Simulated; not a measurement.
# HfRh, PBE: a self-consistent calculation at fixed positions

Program: an electronic-structure code (development build), plane waves with its own PAW datasets. The cell is a known structure type with other elements put in, at an estimated volume. It was generated, and needn't be a real material.

## Input

Lengths are in Å, energies in eV and positions fractional. Keys for the starting density, mixing and convergence are left out.

```yaml
crystal:
  lattice:
    - [3.127769, 0.0, 0.0]
    - [0.0, 3.127769, 0.0]
    - [0.0, 0.0, 3.127769]
  atoms:
    - { symbol: Hf, position: [0.0, 0.0, 0.0] }
    - { symbol: Rh, position: [0.5, 0.5, 0.5] }
kpoints:
  mp_grid: { grid: [6, 6, 6], shift: [0.0, 0.0, 0.0] }
magnetization:
  spin_polarized: false
scf:
  occupations: { method: fermi_dirac, width: 0.0515 }
  lower_state_search: "off"
hamiltonian:
  pseudopotentials: { kind: paw }
  xc: pbe
basis:
  ecutwfc: 420
```

## Result

- Free energy: -22125.5214 eV per cell, -11062.7607 eV per atom (its zero depends on the PAW datasets)
- Energy extrapolated to zero smearing: -22125.5154 eV per cell
- Valence electrons: 43
- k-points at the start of the run: 20
- Spin: not polarised

Electrons near each atom are the smooth valence density's integral over a sphere (radii in Å: Hf 1.40, Rh 1.40). The spheres may overlap, only waves up to 11 Å⁻¹ are summed, and the values aren't ionic charges.

| Atom | Electrons |
|---|---|
| Hf 1 | 24.35 |
| Rh 2 | 16.69 |

Long-wave Fourier components of the smooth valence density, as its integral over the cell times exp(-iG·r), in electrons:

| h k l | d, Å | Re | Im |
|---|---|---|---|
| 0 0 1 | 3.128 | 6.77 | 0.00 |
| 0 1 0 | 3.128 | 6.77 | 0.00 |
| 1 0 0 | 3.128 | 6.77 | 0.00 |
| 0 1 1 | 2.212 | 21.2 | 0.00 |
| 0 1 -1 | 2.212 | 21.2 | 0.00 |
| 1 0 1 | 2.212 | 21.2 | 0.00 |
| 1 0 -1 | 2.212 | 21.2 | 0.00 |
| 1 1 0 | 2.212 | 21.2 | 0.00 |
| 1 -1 0 | 2.212 | 21.2 | 0.00 |
| 1 1 1 | 1.806 | 5.13 | 0.00 |
| 1 1 -1 | 1.806 | 5.13 | 0.00 |
| 1 -1 1 | 1.806 | 5.13 | 0.00 |
| 1 -1 -1 | 1.806 | 5.13 | 0.00 |
| 0 0 2 | 1.564 | 12.6 | 0.00 |

This state isn't known to be the ground state.
